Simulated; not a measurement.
# Cl2Nd2C2, a composed functional: a self-consistent calculation at fixed positions

Program: an electronic-structure code (development build), plane waves with its own PAW datasets. The cell is a known structure type with other elements put in, at an estimated volume. It was generated, and needn't be a real material.

## Input

Lengths are in Å, energies in eV and positions fractional. Keys for the starting density, mixing and convergence are left out.

```yaml
crystal:
  lattice:
    - [2.170848, 3.760008, 0.0]
    - [-2.170848, 3.760008, 0.0]
    - [0.0, -2.506672, 7.191282]
  atoms:
    - { symbol: Cl, position: [0.1218, 0.1218, 0.3654] }
    - { symbol: Cl, position: [0.8782, 0.8782, 0.6346] }
    - { symbol: Nd, position: [0.2424, 0.2424, 0.7272], spin: 3.0 }
    - { symbol: Nd, position: [0.7576, 0.7576, 0.2728], spin: -3.0 }
    - { symbol: C, position: [0.3701, 0.3701, 0.1103] }
    - { symbol: C, position: [0.6299, 0.6299, 0.8897] }
kpoints:
  mp_grid: { grid: [3, 3, 2], shift: [0, 0, 0] }
magnetization:
  spin_polarized: true
scf:
  occupations: { method: fermi_dirac }
hamiltonian:
  pseudopotentials: { kind: paw }
  xc:
    exchange: pbe
    correlation: pbe
    exx: { coeff: 0.261, omega: 0.329 }
basis:
  ecutwfc: 420
```

## Result

The hybrid ran on the mesh above. Its free energy and density were then corrected to a 5×5×3 mesh, by adding the change that a PBE run showed between the two meshes.

- Free energy: -17328.2124 eV per cell, -2888.0354 eV per atom (its zero depends on the PAW datasets)
- Valence electrons: 50
- Spin: collinear
- Total spin moment of the cell: about 0.0 μB

Electrons near each atom are the smooth valence density's integral over a sphere (radii in Å: Cl 1.28, Nd 1.40, C 1.06). The spheres may overlap, only waves up to 11 Å⁻¹ are summed, and the values aren't ionic charges. The spin moments are the program's own, from other spheres that don't overlap.

| Atom | Electrons | Spin moment, μB |
|---|---|---|
| Cl 1 | 6.53 | -0.03 |
| Cl 2 | 6.53 | 0.03 |
| Nd 3 | 11.59 | 3.08 |
| Nd 4 | 11.59 | -3.08 |
| C 5 | 3.28 | -1.09 |
| C 6 | 3.28 | 1.09 |

Long-wave Fourier components of the smooth valence density, as its integral over the cell times exp(-iG·r), in electrons:

| h k l | d, Å | Re | Im |
|---|---|---|---|
| 0 0 1 | 7.191 | -5.77 | 0.00 |
| 0 1 0 | 3.704 | 3.16 | 0.00 |
| 1 0 0 | 3.704 | 3.16 | 0.00 |
| 1 1 -1 | 3.704 | 3.16 | 0.00 |
| 0 0 2 | 3.596 | -15.2 | 0.00 |
| 0 1 -1 | 3.550 | -15.7 | 0.00 |
| 1 0 -1 | 3.550 | -15.7 | 0.00 |
| 1 1 0 | 3.550 | -15.7 | 0.00 |
| 0 1 1 | 3.084 | 1.16 | 0.00 |
| 1 0 1 | 3.084 | 1.16 | 0.00 |
| 1 1 -2 | 3.084 | 1.16 | 0.00 |
| 0 1 -2 | 2.835 | 0.52 | 0.00 |
| 1 0 -2 | 2.835 | 0.52 | 0.00 |
| 1 1 1 | 2.835 | 0.52 | 0.00 |

This state isn't known to be the ground state. An open f shell has many self-consistent states, and a run often ends in a higher one.
